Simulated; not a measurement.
# Ta2O5, a composed functional: a self-consistent calculation at fixed positions

Program: an electronic-structure code (development build), plane waves with its own PAW datasets. The cell is strained, with displaced atoms. It was generated, and needn't be a real material.

## Input

Lengths are in Å, energies in eV and positions fractional. Keys for the starting density, mixing and convergence are left out.

```yaml
crystal:
  lattice:
    - [2.6304585, 2.3616697, -6.99e-05]
    - [2.63035868, -2.36155872, -0.00047439]
    - [1.84126115, -0.00043981, -5.5798607]
  atoms:
    - { symbol: Ta, position: [0.21885056, 0.21533865, 0.73065704] }
    - { symbol: Ta, position: [0.77516812, 0.7833655, 0.27403274] }
    - { symbol: O, position: [0.34568905, 0.03112138, 0.06796087] }
    - { symbol: O, position: [0.96819193, 0.64893616, 0.93680122] }
    - { symbol: O, position: [0.77186766, 0.40354816, 0.67475658] }
    - { symbol: O, position: [0.59093037, 0.23856356, 0.3208094] }
    - { symbol: O, position: [0.19067114, 0.7914847, 0.50219611] }
kpoints:
  mp_grid: { grid: [4, 4, 2], shift: [0, 0, 0] }
magnetization:
  spin_polarized: false
scf:
  occupations: { method: fermi_dirac, width: 0.1295 }
hamiltonian:
  pseudopotentials: { kind: paw }
  xc: { preset: r2scan0, exx: 0.235 }
basis:
  ecutwfc: 500
```

## Result

The hybrid ran on the mesh above. Its free energy and density were then corrected to a 5×5×3 mesh, by adding the change that an r2SCAN run showed between the two meshes.

- Free energy: -22723.7209 eV per cell, -3246.2458 eV per atom (its zero depends on the PAW datasets)
- Valence electrons: 56
- k-points at the start of the run: 20
- Spin: not polarised

Electrons near each atom are the smooth valence density's integral over a sphere (radii in Å: Ta 1.40, O 0.95). The spheres may overlap, only waves up to 11 Å⁻¹ are summed, and the values aren't ionic charges.

| Atom | Electrons |
|---|---|
| Ta 1 | 11.80 |
| Ta 2 | 11.80 |
| O 3 | 5.80 |
| O 4 | 5.79 |
| O 5 | 6.05 |
| O 6 | 6.04 |
| O 7 | 5.87 |

Long-wave Fourier components of the smooth valence density, as its integral over the cell times exp(-iG·r), in electrons:

| h k l | d, Å | Re | Im |
|---|---|---|---|
| 0 0 1 | 5.580 | -2.88 | -0.11 |
| 1 0 0 | 3.432 | 2.91 | -0.11 |
| 0 1 0 | 3.432 | 2.57 | 0.08 |
| 0 1 1 | 3.253 | 11.2 | -5.55 |
| 1 0 1 | 3.252 | 10.8 | 5.66 |
| 0 0 2 | 2.790 | -6.22 | -0.10 |
| 1 0 -1 | 2.678 | -6.43 | -8.15 |
| 0 1 -1 | 2.677 | -5.97 | 7.13 |
| 1 1 1 | 2.604 | -1.73 | -0.40 |
| 1 1 0 | 2.498 | -7.35 | 0.06 |
| 0 1 2 | 2.437 | -2.60 | 7.78 |
| 1 0 2 | 2.437 | -1.59 | -7.58 |
| 1 -1 0 | 2.362 | -1.60 | -14.7 |
| 1 1 2 | 2.243 | -3.83 | 0.23 |

This state isn't known to be the ground state.
